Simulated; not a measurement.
# Ho2BaNiO5, r2SCAN: a self-consistent calculation at fixed positions

Program: an electronic-structure code (development build), plane waves with its own PAW datasets. The cell is disordered. It was generated, and needn't be a real material.

## Input

Lengths are in Å, energies in eV and positions fractional. Keys for the starting density, mixing and convergence are left out.

```yaml
crystal:
  lattice:
    - [5.331065, 0.039759, 1.413382]
    - [0.542521, 5.012201, 0.572156]
    - [-0.180879, -0.243697, 4.990699]
  atoms:
    - { symbol: Ho, position: [0.176017, 0.695551, 0.522696] }
    - { symbol: Ho, position: [0.457614, 0.430683, 0.96603] }
    - { symbol: Ba, position: [0.717562, 0.883406, 0.208906] }
    - { symbol: Ni, position: [0.96551, 0.388722, 0.967256] }
    - { symbol: O, position: [0.13789, 0.064823, 0.131489] }
    - { symbol: O, position: [0.777412, 0.539834, 0.58767] }
    - { symbol: O, position: [0.913605, 0.16989, 0.671742] }
    - { symbol: O, position: [0.843021, 0.302178, 0.36565] }
    - { symbol: O, position: [0.278362, 0.121862, 0.613585] }
kpoints:
  mp_grid: { grid: [4, 4, 4], shift: [0.5, 0.0, 0.5] }
magnetization:
  spin_polarized: false
scf:
  occupations: { method: fermi_dirac }
  lower_state_search: standard
hamiltonian:
  pseudopotentials: { kind: paw }
  xc: r2scan
basis:
  ecutwfc: 500
```

## Result

- Free energy: -37299.8403 eV per cell, -4144.4267 eV per atom (its zero depends on the PAW datasets)
- Energy extrapolated to zero smearing: -37299.4286 eV per cell
- Valence electrons: 100
- k-points at the start of the run: 32
- Spin: not polarised

Electrons near each atom are the smooth valence density's integral over a sphere (radii in Å: Ho 1.40, Ba 1.40, Ni 1.38, O 0.95). The spheres may overlap, only waves up to 11 Å⁻¹ are summed, and the values aren't ionic charges.

| Atom | Electrons |
|---|---|
| Ho 1 | 18.96 |
| Ho 2 | 18.98 |
| Ba 3 | 7.52 |
| Ni 4 | 17.95 |
| O 5 | 5.55 |
| O 6 | 5.63 |
| O 7 | 5.50 |
| O 8 | 5.53 |
| O 9 | 5.47 |

Long-wave Fourier components of the smooth valence density, as its integral over the cell times exp(-iG·r), in electrons:

| h k l | d, Å | Re | Im |
|---|---|---|---|
| 1 0 0 | 5.334 | 16.7 | -7.34 |
| 0 1 0 | 5.022 | -24.3 | -11.4 |
| 0 0 1 | 4.875 | 6.05 | 6.41 |
| 1 0 1 | 4.058 | -3.55 | 8.41 |
| 1 1 0 | 3.918 | 12.2 | -6.28 |
| 0 1 1 | 3.553 | -9.65 | -32.8 |
| 0 1 -1 | 3.445 | -18.6 | -13.8 |
| 1 -1 0 | 3.441 | -8.05 | 0.81 |
| 1 1 1 | 3.367 | -5.48 | -3.37 |
| 1 0 -1 | 3.266 | -12.3 | 5.72 |
| 1 -1 1 | 2.981 | 20.7 | 7.28 |
| 1 1 -1 | 2.814 | -6.64 | -6.59 |
| 1 -1 -1 | 2.668 | 14.7 | 9.05 |
| 2 0 0 | 2.667 | 4.17 | 6.45 |

This state isn't known to be the ground state.
